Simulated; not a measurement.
# O7Ca3Mn2Ni2N2Li2, PBE: a self-consistent calculation at fixed positions

Program: an electronic-structure code (development build), plane waves with its own PAW datasets. The cell is a stack of two films. It was generated, and needn't be a real material.

## Input

Lengths are in Å, energies in eV and positions fractional. Keys for the starting density, mixing and convergence are left out.

```yaml
crystal:
  lattice:
    - [3.809429, 0.013475, 0.059926]
    - [-0.013081, -3.645694, -0.012097]
    - [0.274014, 0.056983, 17.188417]
  atoms:
    - { symbol: O, position: [0.483897, 0.715814, 0.166453] }
    - { symbol: Ca, position: [0.000368, 0.231764, 0.379153] }
    - { symbol: Ca, position: [0.501956, 0.708873, 0.523531] }
    - { symbol: O, position: [0.469364, 0.227833, 0.06519] }
    - { symbol: O, position: [0.99832, 0.738686, 0.062362] }
    - { symbol: O, position: [0.497961, 0.228102, 0.267971] }
    - { symbol: O, position: [0.995039, 0.716148, 0.271824] }
    - { symbol: Mn, position: [0.490984, 0.715422, 0.056568] }
    - { symbol: Mn, position: [0.492564, 0.73423, 0.284458] }
    - { symbol: O, position: [0.981006, 0.241161, 0.512884] }
    - { symbol: O, position: [0.484091, 0.726403, 0.40417] }
    - { symbol: Ca, position: [0.00697, 0.219043, 0.169202] }
    - { symbol: Ni, position: [0.188138, 0.651199, 0.67131] }
    - { symbol: Ni, position: [0.712354, 0.674769, 0.854533] }
    - { symbol: "N", position: [0.182027, 0.172403, 0.671905] }
    - { symbol: "N", position: [0.705911, 0.181311, 0.852986] }
    - { symbol: Li, position: [0.714594, 0.154279, 0.726924] }
    - { symbol: Li, position: [0.236317, 0.162472, 0.922388] }
kpoints:
  mp_grid: { grid: [5, 5, 1], shift: [0.5, 0.0, 0.5] }
magnetization:
  spin_polarized: false
scf:
  occupations: { method: fermi_dirac }
  lower_state_search: "off"
hamiltonian:
  pseudopotentials: { kind: paw }
  xc: pbe
basis:
  ecutwfc: 420
```

## Result

- Free energy: -30082.6560 eV per cell, -1671.2587 eV per atom (its zero depends on the PAW datasets)
- Energy extrapolated to zero smearing: -30082.4176 eV per cell
- Valence electrons: 154
- k-points at the start of the run: 13
- Spin: not polarised

Electrons near each atom are the smooth valence density's integral over a sphere (radii in Å: O 0.95, Ca 1.40, Mn 1.40, Ni 1.38, N 1.02, Li 1.40). The spheres may overlap, only waves up to 11 Å⁻¹ are summed, and the values aren't ionic charges.

| Atom | Electrons |
|---|---|
| O 1 | 5.66 |
| Ca 2 | 8.51 |
| Ca 3 | 8.59 |
| O 4 | 5.69 |
| O 5 | 5.63 |
| O 6 | 5.72 |
| O 7 | 5.69 |
| Mn 8 | 15.77 |
| Mn 9 | 15.76 |
| O 10 | 5.52 |
| O 11 | 5.62 |
| Ca 12 | 8.48 |
| Ni 13 | 18.07 |
| Ni 14 | 17.99 |
| N 15 | 4.75 |
| N 16 | 4.77 |
| Li 17 | 3.00 |
| Li 18 | 2.60 |

Long-wave Fourier components of the smooth valence density, as its integral over the cell times exp(-iG·r), in electrons:

| h k l | d, Å | Re | Im |
|---|---|---|---|
| 0 0 1 | 17.182 | 5.52 | -15.5 |
| 0 0 2 | 8.591 | -14.9 | -6.25 |
| 0 0 3 | 5.727 | 5.15 | -1.18 |
| 0 0 4 | 4.295 | -11.0 | -15.7 |
| 1 0 0 | 3.808 | -18.8 | -1.74 |
| 1 0 1 | 3.743 | -15.0 | 29.1 |
| 1 0 -1 | 3.693 | -10.3 | 1.27 |
| 0 1 0 | 3.646 | -14.4 | 35.1 |
| 0 1 -1 | 3.571 | 2.02 | 13.7 |
| 0 1 1 | 3.562 | -0.61 | 0.54 |
| 1 0 2 | 3.523 | -33.7 | -3.46 |
| 1 0 -2 | 3.441 | 25.9 | 7.36 |
| 0 0 5 | 3.436 | -31.6 | -43.1 |
| 0 1 -2 | 3.364 | 0.04 | -6.94 |

This state isn't known to be the ground state.
